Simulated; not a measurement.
# F6TaHf, RPBE: a self-consistent calculation at fixed positions

Program: an electronic-structure code (development build), plane waves with its own PAW datasets. The cell is a crystal's, with a point defect. It was generated, and needn't be a real material.

## Input

Lengths are in Å, energies in eV and positions fractional. Keys for the starting density, mixing and convergence are left out.

```yaml
crystal:
  lattice:
    - [0.08076, 4.229975, 4.169582]
    - [4.095411, 0.060482, 4.18986]
    - [4.05652, 4.211362, 0.099373]
  atoms:
    - { symbol: F, position: [0.238486, 0.254754, 0.750516] }
    - { symbol: F, position: [0.76145, 0.747179, 0.258418] }
    - { symbol: F, position: [0.765723, 0.2451, 0.244141] }
    - { symbol: F, position: [0.251396, 0.75502, 0.747239] }
    - { symbol: F, position: [0.248555, 0.773839, 0.226515] }
    - { symbol: F, position: [0.752393, 0.228381, 0.761034] }
    - { symbol: Ta, position: [0.50296, 0.50937, 0.498661] }
    - { symbol: Hf, position: [0.989578, 0.997523, 0.999214] }
kpoints:
  mp_grid: { grid: [4, 4, 4], shift: [0.5, 0.5, 0.0] }
magnetization:
  spin_polarized: false
scf:
  occupations: { method: fermi_dirac }
  lower_state_search: "off"
hamiltonian:
  pseudopotentials: { kind: paw }
  xc: rpbe
total_charge: -2
basis:
  ecutwfc: 420
```

## Result

- Free energy: -30527.5623 eV per cell, -3815.9453 eV per atom (its zero depends on the PAW datasets)
- Energy extrapolated to zero smearing: -30527.4244 eV per cell
- Valence electrons: 83
- k-points at the start of the run: 32
- Spin: not polarised

Electrons near each atom are the smooth valence density's integral over a sphere (radii in Å: F 0.96, Ta 1.40, Hf 1.40). The spheres may overlap, only waves up to 11 Å⁻¹ are summed, and the values aren't ionic charges.

| Atom | Electrons |
|---|---|
| F 1 | 6.78 |
| F 2 | 6.83 |
| F 3 | 6.82 |
| F 4 | 6.85 |
| F 5 | 6.78 |
| F 6 | 6.81 |
| Ta 7 | 11.71 |
| Hf 8 | 24.85 |

Long-wave Fourier components of the smooth valence density, as its integral over the cell times exp(-iG·r), in electrons:

| h k l | d, Å | Re | Im |
|---|---|---|---|
| 1 1 1 | 4.847 | 12.5 | 2.44 |
| 0 1 0 | 4.755 | 13.8 | 0.87 |
| 1 0 0 | 4.720 | 13.5 | 1.51 |
| 0 0 1 | 4.693 | 13.1 | 0.07 |
| 1 0 1 | 4.190 | 41.8 | 0.25 |
| 1 1 0 | 4.128 | 41.4 | 0.24 |
| 0 1 1 | 4.034 | 41.3 | -0.38 |
| 2 1 1 | 2.969 | 12.9 | 1.23 |
| 1 2 1 | 2.928 | 12.7 | 1.87 |
| 1 1 2 | 2.920 | 12.8 | -0.24 |
| 0 1 -1 | 2.913 | 13.2 | -0.29 |
| 1 -1 0 | 2.892 | 12.9 | 1.70 |
| 1 0 -1 | 2.844 | 12.5 | 0.96 |
| 2 1 2 | 2.541 | 10.3 | 2.71 |

This state isn't known to be the ground state.
